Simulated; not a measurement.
# OsPt3, PBE with spin-orbit coupling: a self-consistent calculation at fixed positions

Program: an electronic-structure code (development build), plane waves with its own PAW datasets. The cell is a known structure type with other elements put in, then strained and with its atoms displaced. It was generated, and needn't be a real material.

## Input

Lengths are in Å, energies in eV and positions fractional. Keys for the starting density, mixing and convergence are left out.

```yaml
crystal:
  lattice:
    - [3.683525, 0.006701, -0.065346]
    - [0.006701, 3.845485, -0.013653]
    - [-0.065346, -0.013653, 3.696224]
  atoms:
    - { symbol: Os, position: [0.927035, 0.063848, 0.969776], spin: 2, spin_axis: [-0.01768, -0.00369, 0.99984] }
    - { symbol: Pt, position: [0.014724, 0.515767, 0.504788] }
    - { symbol: Pt, position: [0.477193, 0.979745, 0.489902] }
    - { symbol: Pt, position: [0.543555, 0.470421, 0.027388] }
kpoints:
  mp_grid: { grid: [5, 5, 5], shift: [0.5, 0.0, 0.5] }
magnetization:
  noncollinear: true
  spin_orbit: true
scf:
  occupations: { method: fermi_dirac }
hamiltonian:
  pseudopotentials: { kind: paw_fr }
  xc: pbe
basis:
  ecutwfc: 420
```

## Result

- Free energy: -49081.3192 eV per cell, -12270.3298 eV per atom (its zero depends on the PAW datasets)
- Energy extrapolated to zero smearing: -49081.2544 eV per cell
- Valence electrons: 70
- k-points at the start of the run: 125
- Spin: spinor wavefunctions, with every site's spin moment under 0.01 μB

Electrons near each atom are the smooth valence density's integral over a sphere (radii in Å: Os 1.40, Pt 1.40). The spheres may overlap, only waves up to 11 Å⁻¹ are summed, and the values aren't ionic charges.

| Atom | Electrons |
|---|---|
| Os 1 | 15.81 |
| Pt 2 | 17.71 |
| Pt 3 | 17.70 |
| Pt 4 | 18.01 |

Long-wave Fourier components of the smooth valence density, as its integral over the cell times exp(-iG·r), in electrons:

| h k l | d, Å | Re | Im |
|---|---|---|---|
| 0 1 0 | 3.845 | -2.56 | -3.84 |
| 0 0 1 | 3.694 | -2.26 | -0.55 |
| 1 0 0 | 3.682 | -2.41 | 5.26 |
| 0 1 -1 | 2.674 | -2.40 | -9.13 |
| 1 1 0 | 2.664 | -1.19 | -1.13 |
| 1 0 -1 | 2.655 | -1.88 | 4.46 |
| 1 -1 0 | 2.655 | -5.43 | 1.56 |
| 0 1 1 | 2.655 | -1.71 | -4.87 |
| 1 0 1 | 2.563 | -2.39 | 11.6 |
| 1 1 -1 | 2.193 | 27.8 | 0.17 |
| 1 -1 -1 | 2.177 | 26.3 | 1.52 |
| 1 -1 1 | 2.135 | 22.7 | 1.15 |
| 1 1 1 | 2.130 | 25.9 | 0.34 |
| 0 2 0 | 1.923 | 20.3 | -0.92 |

This state isn't known to be the ground state.
